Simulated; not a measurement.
# Nb2Te4, a composed functional: a self-consistent calculation at fixed positions

Program: an electronic-structure code (development build), plane waves with its own PAW datasets. The cell is a known structure type with other elements put in, then strained and with its atoms displaced. It was generated, and needn't be a real material.

## Input

Lengths are in Å, energies in eV and positions fractional. Keys for the starting density, mixing and convergence are left out.

```yaml
crystal:
  lattice:
    - [3.704194, -0.00681, 0.027145]
    - [-1.857995, 3.17366, -0.030515]
    - [0.098897, -0.071272, 13.28319]
  atoms:
    - { symbol: Nb, position: [0.97556, 0.011968, 0.247323] }
    - { symbol: Nb, position: [0.920589, 0.940329, 0.760607] }
    - { symbol: Te, position: [0.314571, 0.634929, 0.389186] }
    - { symbol: Te, position: [0.711654, 0.382122, 0.891788] }
    - { symbol: Te, position: [0.329217, 0.694129, 0.12187] }
    - { symbol: Te, position: [0.563873, 0.304359, 0.627903] }
kpoints:
  mp_grid: { grid: [6, 6, 2], shift: [0.0, 0.5, 0.0] }
magnetization:
  spin_polarized: false
scf:
  occupations: { method: fermi_dirac }
  lower_state_search: "off"
hamiltonian:
  pseudopotentials: { kind: paw }
  xc: { exchange: rpbe, correlation: pbe }
basis:
  ecutwfc: 420
```

## Result

- Free energy: -37075.2960 eV per cell, -6179.2160 eV per atom (its zero depends on the PAW datasets)
- Energy extrapolated to zero smearing: -37075.2168 eV per cell
- Valence electrons: 90
- k-points at the start of the run: 36
- Spin: not polarised

Electrons near each atom are the smooth valence density's integral over a sphere (radii in Å: Nb 1.40, Te 1.40). The spheres may overlap, only waves up to 11 Å⁻¹ are summed, and the values aren't ionic charges.

| Atom | Electrons |
|---|---|
| Nb 1 | 11.39 |
| Nb 2 | 11.48 |
| Te 3 | 14.16 |
| Te 4 | 14.27 |
| Te 5 | 14.28 |
| Te 6 | 14.23 |

Long-wave Fourier components of the smooth valence density, as its integral over the cell times exp(-iG·r), in electrons:

| h k l | d, Å | Re | Im |
|---|---|---|---|
| 0 0 1 | 13.281 | 1.61 | 0.19 |
| 0 0 2 | 6.641 | -16.7 | 0.59 |
| 0 0 3 | 4.427 | -0.82 | -0.54 |
| 0 0 4 | 3.320 | -24.5 | 6.21 |
| 1 -1 0 | 3.203 | -1.82 | 0.35 |
| 1 0 0 | 3.193 | -6.56 | 0.30 |
| 0 1 0 | 3.170 | -6.57 | 2.82 |
| 1 -1 1 | 3.127 | 19.8 | 2.62 |
| 1 0 1 | 3.110 | -18.0 | 2.64 |
| 1 -1 -1 | 3.101 | -27.7 | -5.17 |
| 1 0 -1 | 3.099 | 27.0 | 8.60 |
| 0 1 -1 | 3.091 | -18.6 | 3.29 |
| 0 1 1 | 3.076 | 18.1 | 1.50 |
| 1 -1 2 | 2.906 | -17.2 | -2.79 |

This state isn't known to be the ground state.
